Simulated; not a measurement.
# N, r2SCAN: a self-consistent calculation at fixed positions

Program: an electronic-structure code (development build), plane waves with its own PAW datasets. The system is an isolated atom, molecule or cluster in a periodic box.

## Input

Lengths are in Å, energies in eV and positions fractional. Keys for the starting density, mixing and convergence are left out.

```yaml
crystal:
  lattice:
    - [10.261164, 0.0, 0.0]
    - [0.0, 11.01107, 0.0]
    - [0.0, 0.0, 9.463378]
  atoms:
    - { symbol: "N", position: [0.297166, 0.199554, 0.665382] }
kpoints:
  mp_grid: { grid: [1, 1, 1], shift: [0.0, 0.0, 0.0] }
magnetization:
  spin_polarized: false
scf:
  occupations: { method: fermi_dirac, width: 0.0466 }
  lower_state_search: "off"
hamiltonian:
  pseudopotentials: { kind: paw }
  xc: r2scan
basis:
  ecutwfc: 500
```

## Result

- Free energy: -375.9063 eV per cell, -375.9063 eV per atom (its zero depends on the PAW datasets)
- Energy extrapolated to zero smearing: -375.8094 eV per cell
- Valence electrons: 5
- k-points at the start of the run: 1
- Spin: not polarised

Electrons near each atom are the smooth valence density's integral over a sphere (radii in Å: N 1.02). The spheres may overlap, only waves up to 11 Å⁻¹ are summed, and the values aren't ionic charges.

| Atom | Electrons |
|---|---|
| N 1 | 3.99 |

Long-wave Fourier components of the smooth valence density, as its integral over the cell times exp(-iG·r), in electrons:

| h k l | d, Å | Re | Im |
|---|---|---|---|
| 0 1 0 | 11.011 | 1.50 | -4.57 |
| 1 0 0 | 10.261 | -1.40 | -4.57 |
| 0 0 1 | 9.463 | -2.41 | 4.09 |
| 1 1 0 | 7.507 | -4.60 | -0.09 |
| 1 -1 0 | 7.507 | 3.77 | -2.65 |
| 0 1 1 | 7.177 | 3.02 | 3.43 |
| 0 1 -1 | 7.177 | -4.47 | 0.97 |
| 1 0 1 | 6.957 | 4.42 | 1.06 |
| 1 0 -1 | 6.957 | -3.07 | 3.35 |
| 1 1 1 | 5.881 | 2.30 | -3.73 |
| 1 1 -1 | 5.881 | 2.14 | 3.82 |
| 1 -1 1 | 5.881 | 0.36 | 4.36 |
| 1 -1 -1 | 5.881 | -3.99 | -1.81 |
| 0 2 0 | 5.505 | -3.46 | -2.55 |

This state isn't known to be the ground state.
